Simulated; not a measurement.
# BiSn3, a composed functional: a self-consistent calculation at fixed positions

Program: an electronic-structure code (development build), plane waves with its own PAW datasets. The cell is a known structure type with other elements put in, at an estimated volume. It was generated, and needn't be a real material.

## Input

Lengths are in Å, energies in eV and positions fractional. Keys for the starting density, mixing and convergence are left out.

```yaml
crystal:
  lattice:
    - [4.7617, 0.0, 0.0]
    - [0.0, 4.7617, 0.0]
    - [0.0, 0.0, 4.7617]
  atoms:
    - { symbol: Bi, position: [0.0, 0.0, 0.0] }
    - { symbol: Sn, position: [0.0, 0.5, 0.5] }
    - { symbol: Sn, position: [0.5, 0.0, 0.5] }
    - { symbol: Sn, position: [0.5, 0.5, 0.0] }
kpoints:
  mp_grid: { grid: [4, 4, 4], shift: [0.0, 0.0, 0.0] }
magnetization:
  spin_polarized: false
scf:
  occupations: { method: cold, width: 0.073 }
  lower_state_search: "off"
hamiltonian:
  pseudopotentials: { kind: paw }
  xc: { exchange: { rpw86: 0.33, pbe: 0.67 }, correlation: pbe }
basis:
  ecutwfc: 420
```

## Result

- Free energy: -30545.5958 eV per cell, -7636.3990 eV per atom (its zero depends on the PAW datasets)
- Energy extrapolated to zero smearing: -30545.5948 eV per cell
- Valence electrons: 57
- k-points at the start of the run: 10
- Spin: not polarised

Electrons near each atom are the smooth valence density's integral over a sphere (radii in Å: Bi 1.40, Sn 1.40). The spheres may overlap, only waves up to 11 Å⁻¹ are summed, and the values aren't ionic charges.

| Atom | Electrons |
|---|---|
| Bi 1 | 12.82 |
| Sn 2 | 12.13 |
| Sn 3 | 12.13 |
| Sn 4 | 12.13 |

Long-wave Fourier components of the smooth valence density, as its integral over the cell times exp(-iG·r), in electrons:

| h k l | d, Å | Re | Im |
|---|---|---|---|
| 0 0 1 | 4.762 | 0.33 | 0.00 |
| 0 1 0 | 4.762 | 0.33 | 0.00 |
| 1 0 0 | 4.762 | 0.33 | 0.00 |
| 0 1 1 | 3.367 | -0.04 | 0.00 |
| 0 1 -1 | 3.367 | -0.04 | 0.00 |
| 1 0 1 | 3.367 | -0.04 | 0.00 |
| 1 0 -1 | 3.367 | -0.04 | 0.00 |
| 1 1 0 | 3.367 | -0.04 | 0.00 |
| 1 -1 0 | 3.367 | -0.04 | 0.00 |
| 1 1 1 | 2.749 | 29.6 | 0.00 |
| 1 1 -1 | 2.749 | 29.6 | 0.00 |
| 1 -1 1 | 2.749 | 29.6 | 0.00 |
| 1 -1 -1 | 2.749 | 29.6 | 0.00 |
| 0 0 2 | 2.381 | 25.2 | 0.00 |

This state isn't known to be the ground state.
